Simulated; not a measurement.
# Se4Rh3, a composed functional: a self-consistent calculation at fixed positions

Program: an electronic-structure code (development build), plane waves with its own PAW datasets. The cell is a known structure type with other elements put in, then strained and with its atoms displaced. It was generated, and needn't be a real material.

## Input

Lengths are in Å, energies in eV and positions fractional. Keys for the starting density, mixing and convergence are left out.

```yaml
crystal:
  lattice:
    - [0.018876, 3.670861, 0.018171]
    - [6.144265, -1.803571, -0.010924]
    - [2.983144, -0.012091, -5.530882]
  atoms:
    - { symbol: Se, position: [0.138504, 0.234223, 0.533377] }
    - { symbol: Se, position: [0.8878, 0.748934, 0.470917] }
    - { symbol: Se, position: [0.633741, 0.263702, 0.01741] }
    - { symbol: Se, position: [0.439747, 0.742814, 0.960875] }
    - { symbol: Rh, position: [0.703403, 0.479435, 0.276794] }
    - { symbol: Rh, position: [0.27711, 0.516661, 0.725597] }
    - { symbol: Rh, position: [0.003558, 0.000267, 0.004254] }
kpoints:
  mp_grid: { grid: [5, 4, 3], shift: [0.0, 0.5, 0.0] }
magnetization:
  spin_polarized: false
scf:
  occupations: { method: fermi_dirac }
  lower_state_search: "off"
hamiltonian:
  pseudopotentials: { kind: paw }
  xc: { exchange: rpbe, correlation: none }
basis:
  ecutwfc: 420
```

## Result

- Free energy: -40753.4861 eV per cell, -5821.9266 eV per atom (its zero depends on the PAW datasets)
- Energy extrapolated to zero smearing: -40753.4199 eV per cell
- Valence electrons: 115
- k-points at the start of the run: 30
- Spin: not polarised

Electrons near each atom are the smooth valence density's integral over a sphere (radii in Å: Se 1.40, Rh 1.40). The spheres may overlap, only waves up to 11 Å⁻¹ are summed, and the values aren't ionic charges.

| Atom | Electrons |
|---|---|
| Se 1 | 15.22 |
| Se 2 | 15.24 |
| Se 3 | 15.30 |
| Se 4 | 15.33 |
| Rh 5 | 16.53 |
| Rh 6 | 16.55 |
| Rh 7 | 16.47 |

Long-wave Fourier components of the smooth valence density, as its integral over the cell times exp(-iG·r), in electrons:

| h k l | d, Å | Re | Im |
|---|---|---|---|
| 0 0 1 | 5.530 | 9.93 | 1.88 |
| 0 1 0 | 5.415 | -14.9 | -0.28 |
| 0 1 1 | 5.339 | 13.2 | -0.56 |
| 1 0 0 | 3.491 | 4.17 | 2.46 |
| 1 -1 0 | 3.462 | 20.0 | 0.10 |
| 0 1 -1 | 3.186 | 14.5 | -0.18 |
| 1 -1 -1 | 3.173 | 11.7 | 5.14 |
| 1 0 1 | 3.164 | 5.42 | 4.44 |
| 0 1 2 | 3.139 | 16.2 | -1.92 |
| 0 2 1 | 3.076 | 13.4 | 1.17 |
| 1 0 -1 | 2.777 | -43.4 | 5.45 |
| 0 0 2 | 2.765 | 29.1 | 1.86 |
| 1 -1 1 | 2.742 | -40.5 | 3.21 |
| 1 1 1 | 2.722 | 22.0 | -5.28 |

This state isn't known to be the ground state.
